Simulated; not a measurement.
# NS2Cl6SbSe, PBE: a self-consistent calculation at fixed positions

Program: an electronic-structure code (development build), plane waves with its own PAW datasets. The cell is a crystal's, with a point defect. It was generated, and needn't be a real material.

## Input

Lengths are in Å, energies in eV and positions fractional. Keys for the starting density, mixing and convergence are left out.

```yaml
crystal:
  lattice:
    - [0.005169, -0.000576, 7.310779]
    - [4.814478, -4.130429, 3.659114]
    - [4.804415, 4.124724, -3.652315]
  atoms:
    - { symbol: "N", position: [0.997945, 0.506191, 0.502993] }
    - { symbol: S, position: [0.190826, 0.316349, 0.68851] }
    - { symbol: S, position: [0.818976, 0.680724, 0.321796] }
    - { symbol: Cl, position: [0.302619, 0.699887, 0.29352] }
    - { symbol: Cl, position: [0.707274, 0.306124, 0.709458] }
    - { symbol: Sb, position: [0.0091, 0.979268, 0.015099] }
    - { symbol: Cl, position: [0.242891, 0.18924, 0.170555] }
    - { symbol: Cl, position: [0.237255, 0.825341, 0.818898] }
    - { symbol: Cl, position: [0.765456, 0.183474, 0.171596] }
    - { symbol: Cl, position: [0.770086, 0.826039, 0.834139] }
    - { symbol: Se, position: [0.323008, 0.923265, 0.534557] }
kpoints:
  mp_grid: { grid: [4, 3, 3], shift: [0.5, 0.5, 0.0] }
magnetization:
  spin_polarized: true
scf:
  occupations: { method: fermi_dirac }
hamiltonian:
  pseudopotentials: { kind: paw }
  xc: pbe
total_charge: 1
basis:
  ecutwfc: 420
```

## Result

- Free energy: -20621.9842 eV per cell, -1874.7258 eV per atom (its zero depends on the PAW datasets)
- Energy extrapolated to zero smearing: -20621.9195 eV per cell
- Valence electrons: 89
- k-points at the start of the run: 18
- Spin: collinear
- Total spin moment of the cell: about -0.6 μB

Electrons near each atom are the smooth valence density's integral over a sphere (radii in Å: N 1.02, S 1.32, Cl 1.28, Sb 1.40, Se 1.40). The spheres may overlap, only waves up to 11 Å⁻¹ are summed, and the values aren't ionic charges. The spin moments are the program's own, from other spheres that don't overlap.

| Atom | Electrons | Spin moment, μB |
|---|---|---|
| N 1 | 5.36 | -0.01 |
| S 2 | 5.65 | 0.00 |
| S 3 | 5.89 | -0.01 |
| Cl 4 | 6.27 | -0.01 |
| Cl 5 | 6.10 | 0.00 |
| Sb 6 | 13.16 | 0.01 |
| Cl 7 | 6.08 | -0.03 |
| Cl 8 | 6.13 | -0.04 |
| Cl 9 | 6.16 | -0.01 |
| Cl 10 | 6.22 | -0.03 |
| Se 11 | 14.69 | -0.19 |

Long-wave Fourier components of the smooth valence density, as its integral over the cell times exp(-iG·r), in electrons:

| h k l | d, Å | Re | Im |
|---|---|---|---|
| 0 1 0 | 6.268 | 23.0 | 7.72 |
| 0 0 1 | 6.261 | -1.55 | 2.38 |
| 1 1 0 | 5.824 | 11.5 | -12.9 |
| 1 0 -1 | 5.816 | 14.4 | 13.8 |
| 1 1 -1 | 5.473 | 14.8 | 15.1 |
| 1 0 0 | 5.473 | 12.6 | -12.8 |
| 0 1 1 | 4.809 | 8.71 | -3.56 |
| 0 1 -1 | 4.127 | 11.1 | -6.48 |
| 2 1 -1 | 3.655 | 23.0 | -0.53 |
| 1 2 0 | 3.616 | 18.2 | -7.91 |
| 1 1 1 | 3.613 | 15.3 | 12.2 |
| 1 -1 -1 | 3.612 | 20.2 | 8.50 |
| 1 0 -2 | 3.610 | 13.5 | -9.94 |
| 1 2 -1 | 3.369 | -4.54 | 12.3 |

This state isn't known to be the ground state.
